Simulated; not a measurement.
# O, r2SCAN: a self-consistent calculation at fixed positions

Program: an electronic-structure code (development build), plane waves with its own PAW datasets. The system is an isolated atom, molecule or cluster in a periodic box.

## Input

Lengths are in Å, energies in eV and positions fractional. Keys for the starting density, mixing and convergence are left out.

```yaml
crystal:
  lattice:
    - [9.560915, 0.0, 0.0]
    - [0.0, 8.516134, 0.0]
    - [0.0, 0.0, 10.151577]
  atoms:
    - { symbol: O, position: [0.527413, 0.468592, 0.317784] }
kpoints:
  mp_grid: { grid: [1, 1, 1], shift: [0.0, 0.0, 0.0] }
magnetization:
  spin_polarized: false
scf:
  occupations: { method: fermi_dirac }
  lower_state_search: "off"
hamiltonian:
  pseudopotentials: { kind: paw }
  xc: r2scan
basis:
  ecutwfc: 500
```

## Result

- Free energy: -560.6442 eV per cell, -560.6442 eV per atom (its zero depends on the PAW datasets)
- Energy extrapolated to zero smearing: -560.4532 eV per cell
- Valence electrons: 6
- k-points at the start of the run: 1
- Spin: not polarised

Electrons near each atom are the smooth valence density's integral over a sphere (radii in Å: O 0.95). The spheres may overlap, only waves up to 11 Å⁻¹ are summed, and the values aren't ionic charges.

| Atom | Electrons |
|---|---|
| O 1 | 5.02 |

Long-wave Fourier components of the smooth valence density, as its integral over the cell times exp(-iG·r), in electrons:

| h k l | d, Å | Re | Im |
|---|---|---|---|
| 0 0 1 | 10.152 | -2.40 | -5.28 |
| 1 0 0 | 9.561 | -5.69 | 0.99 |
| 0 1 0 | 8.516 | -5.61 | -1.12 |
| 1 0 1 | 6.960 | 3.14 | 4.61 |
| 1 0 -1 | 6.960 | 1.40 | -5.40 |
| 0 1 1 | 6.524 | 1.25 | 5.39 |
| 0 1 -1 | 6.524 | 3.23 | -4.49 |
| 1 1 0 | 6.359 | 5.51 | 0.14 |
| 1 -1 0 | 6.359 | 5.13 | -1.99 |
| 1 1 1 | 5.389 | -2.08 | -4.91 |
| 1 1 -1 | 5.389 | -2.32 | 4.79 |
| 1 -1 1 | 5.389 | -3.81 | -3.73 |
| 1 -1 -1 | 5.389 | -0.30 | 5.32 |
| 0 0 2 | 5.076 | -3.46 | 3.95 |

This state isn't known to be the ground state.
